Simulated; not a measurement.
# Rb4Ga4H8, PBEsol: a self-consistent calculation at fixed positions

Program: an electronic-structure code (development build), plane waves with its own PAW datasets. The cell is strained, with displaced atoms. It was generated, and needn't be a real material.

## Input

Lengths are in Å, energies in eV and positions fractional. Keys for the starting density, mixing and convergence are left out.

```yaml
crystal:
  lattice:
    - [7.442609, -0.000133, -4.0e-06]
    - [-8.0e-05, 4.477246, -0.000116]
    - [-5.0e-06, -0.000246, 9.532972]
  atoms:
    - { symbol: Rb, position: [0.366228, 0.250735, 0.142023] }
    - { symbol: Rb, position: [0.105627, 0.761704, 0.665306] }
    - { symbol: Rb, position: [0.872234, 0.232328, 0.310259] }
    - { symbol: Rb, position: [0.624612, 0.739774, 0.816232] }
    - { symbol: Ga, position: [0.446917, 0.26965, 0.552309] }
    - { symbol: Ga, position: [0.051023, 0.713425, 0.035772] }
    - { symbol: Ga, position: [0.925695, 0.258699, 0.947986] }
    - { symbol: Ga, position: [0.570142, 0.728343, 0.475938] }
    - { symbol: H, position: [0.225138, 0.260452, 0.477044] }
    - { symbol: H, position: [0.243664, 0.733309, 0.990634] }
    - { symbol: H, position: [0.724185, 0.276106, 0.018354] }
    - { symbol: H, position: [0.764372, 0.770848, 0.513672] }
    - { symbol: H, position: [0.104421, 0.804339, 0.206178] }
    - { symbol: H, position: [0.38344, 0.222796, 0.711488] }
    - { symbol: H, position: [0.597254, 0.76836, 0.300523] }
    - { symbol: H, position: [0.885896, 0.240373, 0.794203] }
kpoints:
  mp_grid: { grid: [3, 4, 2], shift: [0.0, 0.5, 0.0] }
magnetization:
  spin_polarized: false
scf:
  occupations: { method: cold, width: 0.0225 }
  lower_state_search: "off"
hamiltonian:
  pseudopotentials: { kind: paw }
  xc: pbesol
basis:
  ecutwfc: 420
```

## Result

- Free energy: -27968.4827 eV per cell, -1748.0302 eV per atom (its zero depends on the PAW datasets)
- Energy extrapolated to zero smearing: -27968.4827 eV per cell
- Valence electrons: 96
- k-points at the start of the run: 12
- Spin: not polarised

Electrons near each atom are the smooth valence density's integral over a sphere (radii in Å: Rb 1.40, Ga 1.40, H 0.66). The spheres may overlap, only waves up to 11 Å⁻¹ are summed, and the values aren't ionic charges.

| Atom | Electrons |
|---|---|
| Rb 1 | 7.45 |
| Rb 2 | 7.45 |
| Rb 3 | 7.45 |
| Rb 4 | 7.47 |
| Ga 5 | 12.27 |
| Ga 6 | 12.39 |
| Ga 7 | 12.45 |
| Ga 8 | 12.42 |
| H 9 | 0.61 |
| H 10 | 0.71 |
| H 11 | 0.66 |
| H 12 | 0.71 |
| H 13 | 0.63 |
| H 14 | 0.66 |
| H 15 | 0.63 |
| H 16 | 0.71 |

Long-wave Fourier components of the smooth valence density, as its integral over the cell times exp(-iG·r), in electrons:

| h k l | d, Å | Re | Im |
|---|---|---|---|
| 0 0 1 | 9.533 | 1.07 | 3.80 |
| 1 0 0 | 7.443 | 0.84 | 3.26 |
| 1 0 -1 | 5.867 | 33.4 | 0.90 |
| 1 0 1 | 5.867 | 31.8 | -2.63 |
| 0 0 2 | 4.766 | 25.5 | -4.11 |
| 0 1 0 | 4.477 | -4.68 | -0.29 |
| 0 1 -1 | 4.053 | 5.06 | -1.96 |
| 0 1 1 | 4.053 | -7.27 | -3.05 |
| 1 0 -2 | 4.014 | 19.1 | -4.69 |
| 1 0 2 | 4.014 | -22.8 | 3.44 |
| 1 -1 0 | 3.837 | 1.38 | -0.88 |
| 1 1 0 | 3.837 | 0.27 | 1.27 |
| 2 0 0 | 3.721 | 26.4 | 0.25 |
| 1 -1 1 | 3.559 | -15.2 | 0.61 |

This state isn't known to be the ground state.
